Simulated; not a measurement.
# O12Fe4, PBE: a self-consistent calculation at fixed positions

Program: an electronic-structure code (development build), plane waves with its own PAW datasets. The cell is a known structure type with other elements put in, then strained and with its atoms displaced. It was generated, and needn't be a real material.

## Input

Lengths are in Å, energies in eV and positions fractional. Keys for the starting density, mixing and convergence are left out.

```yaml
crystal:
  lattice:
    - [-3.682722, 3.633535, 3.685795]
    - [3.499706, -3.71247, 3.581715]
    - [3.629031, 3.658779, -3.76473]
  atoms:
    - { symbol: O, position: [0.493101, 0.273919, 0.22122] }
    - { symbol: O, position: [0.046438, 0.271925, 0.777516] }
    - { symbol: O, position: [0.498016, 0.722591, 0.778628] }
    - { symbol: O, position: [0.95869, 0.728044, 0.22635] }
    - { symbol: O, position: [0.223195, 0.501383, 0.274954] }
    - { symbol: O, position: [0.770732, 0.047414, 0.266696] }
    - { symbol: O, position: [0.774497, 0.506449, 0.72876] }
    - { symbol: O, position: [0.224994, 0.951375, 0.723669] }
    - { symbol: O, position: [0.273863, 0.224589, 0.490534] }
    - { symbol: O, position: [0.271214, 0.777643, 0.046066] }
    - { symbol: O, position: [0.732722, 0.781083, 0.503583] }
    - { symbol: O, position: [0.721194, 0.22368, 0.949997] }
    - { symbol: Fe, position: [0.495468, 0.501348, 0.497389] }
    - { symbol: Fe, position: [0.005584, 0.002149, 0.504066] }
    - { symbol: Fe, position: [0.502247, 0.000939, 0.002976] }
    - { symbol: Fe, position: [0.001231, 0.494604, 0.997275] }
kpoints:
  mp_grid: { grid: [4, 4, 4], shift: [0.5, 0.0, 0.5] }
magnetization:
  spin_polarized: false
scf:
  occupations: { method: fermi_dirac }
  lower_state_search: "off"
hamiltonian:
  pseudopotentials: { kind: paw }
  xc: pbe
basis:
  ecutwfc: 420
```

## Result

- Free energy: -24706.8905 eV per cell, -1544.1807 eV per atom (its zero depends on the PAW datasets)
- Energy extrapolated to zero smearing: -24706.4769 eV per cell
- Valence electrons: 136
- k-points at the start of the run: 32
- Spin: not polarised

Electrons near each atom are the smooth valence density's integral over a sphere (radii in Å: O 0.95, Fe 1.40). The spheres may overlap, only waves up to 11 Å⁻¹ are summed, and the values aren't ionic charges.

| Atom | Electrons |
|---|---|
| O 1 | 5.55 |
| O 2 | 5.58 |
| O 3 | 5.56 |
| O 4 | 5.54 |
| O 5 | 5.53 |
| O 6 | 5.52 |
| O 7 | 5.49 |
| O 8 | 5.52 |
| O 9 | 5.52 |
| O 10 | 5.52 |
| O 11 | 5.51 |
| O 12 | 5.52 |
| Fe 13 | 17.60 |
| Fe 14 | 17.58 |
| Fe 15 | 17.78 |
| Fe 16 | 17.67 |

Long-wave Fourier components of the smooth valence density, as its integral over the cell times exp(-iG·r), in electrons:

| h k l | d, Å | Re | Im |
|---|---|---|---|
| 1 0 -1 | 5.218 | -0.13 | 0.18 |
| 0 1 -1 | 5.202 | 0.01 | -0.58 |
| 1 -1 0 | 5.135 | -0.40 | 0.49 |
| 1 0 0 | 5.088 | -0.22 | -1.22 |
| 0 0 1 | 5.055 | 0.15 | -0.02 |
| 0 1 0 | 4.958 | 0.03 | -0.36 |
| 1 -1 1 | 3.645 | -66.4 | 0.73 |
| 1 1 -1 | 3.630 | -66.4 | -0.49 |
| 1 -1 -1 | 3.561 | -65.6 | 0.25 |
| 1 1 -2 | 3.023 | -1.33 | 0.34 |
| 0 1 -2 | 2.995 | -0.49 | 1.81 |
| 2 0 -1 | 2.994 | 0.18 | -1.01 |
| 2 -1 -1 | 2.983 | -0.15 | 0.62 |
| 2 -1 0 | 2.982 | -0.99 | -0.98 |

This state isn't known to be the ground state.
